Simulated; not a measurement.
# HfOs, r2SCAN: a self-consistent calculation at fixed positions

Program: an electronic-structure code (development build), plane waves with its own PAW datasets. The cell is a known structure type with other elements put in, at an estimated volume. It was generated, and needn't be a real material.

## Input

Lengths are in Å, energies in eV and positions fractional. Keys for the starting density, mixing and convergence are left out.

```yaml
crystal:
  lattice:
    - [0.0, 2.423641, 2.423641]
    - [2.423641, 0.0, 2.423641]
    - [2.423641, 2.423641, 0.0]
  atoms:
    - { symbol: Hf, position: [0.0, 0.0, 0.0] }
    - { symbol: Os, position: [0.5, 0.5, 0.5] }
kpoints:
  mp_grid: { grid: [6, 6, 6], shift: [0.0, 0.0, 0.0] }
magnetization:
  spin_polarized: false
scf:
  occupations: { method: fermi_dirac }
  lower_state_search: "off"
hamiltonian:
  pseudopotentials: { kind: paw }
  xc: r2scan
basis:
  ecutwfc: 500
```

## Result

- Free energy: -27127.7042 eV per cell, -13563.8521 eV per atom (its zero depends on the PAW datasets)
- Energy extrapolated to zero smearing: -27127.6860 eV per cell
- Valence electrons: 42
- k-points at the start of the run: 16
- Spin: not polarised

Electrons near each atom are the smooth valence density's integral over a sphere (radii in Å: Hf 1.40, Os 1.40). The spheres may overlap, only waves up to 11 Å⁻¹ are summed, and the values aren't ionic charges.

| Atom | Electrons |
|---|---|
| Hf 1 | 25.25 |
| Os 2 | 15.94 |

Long-wave Fourier components of the smooth valence density, as its integral over the cell times exp(-iG·r), in electrons:

| h k l | d, Å | Re | Im |
|---|---|---|---|
| 0 0 1 | 2.799 | 8.10 | 0.00 |
| 0 1 0 | 2.799 | 8.10 | 0.00 |
| 1 0 0 | 2.799 | 8.10 | 0.00 |
| 1 1 1 | 2.799 | 8.10 | 0.00 |
| 0 1 1 | 2.424 | 22.0 | 0.00 |
| 1 0 1 | 2.424 | 22.0 | 0.00 |
| 1 1 0 | 2.424 | 22.0 | 0.00 |
| 1 2 1 | 1.714 | 13.5 | 0.00 |
| 2 1 1 | 1.714 | 13.5 | 0.00 |
| 0 1 -1 | 1.714 | 13.5 | 0.00 |
| 1 0 -1 | 1.714 | 13.5 | 0.00 |
| 1 1 2 | 1.714 | 13.5 | 0.00 |
| 1 -1 0 | 1.714 | 13.5 | 0.00 |
| 1 1 -1 | 1.462 | 5.09 | 0.00 |

This state isn't known to be the ground state.
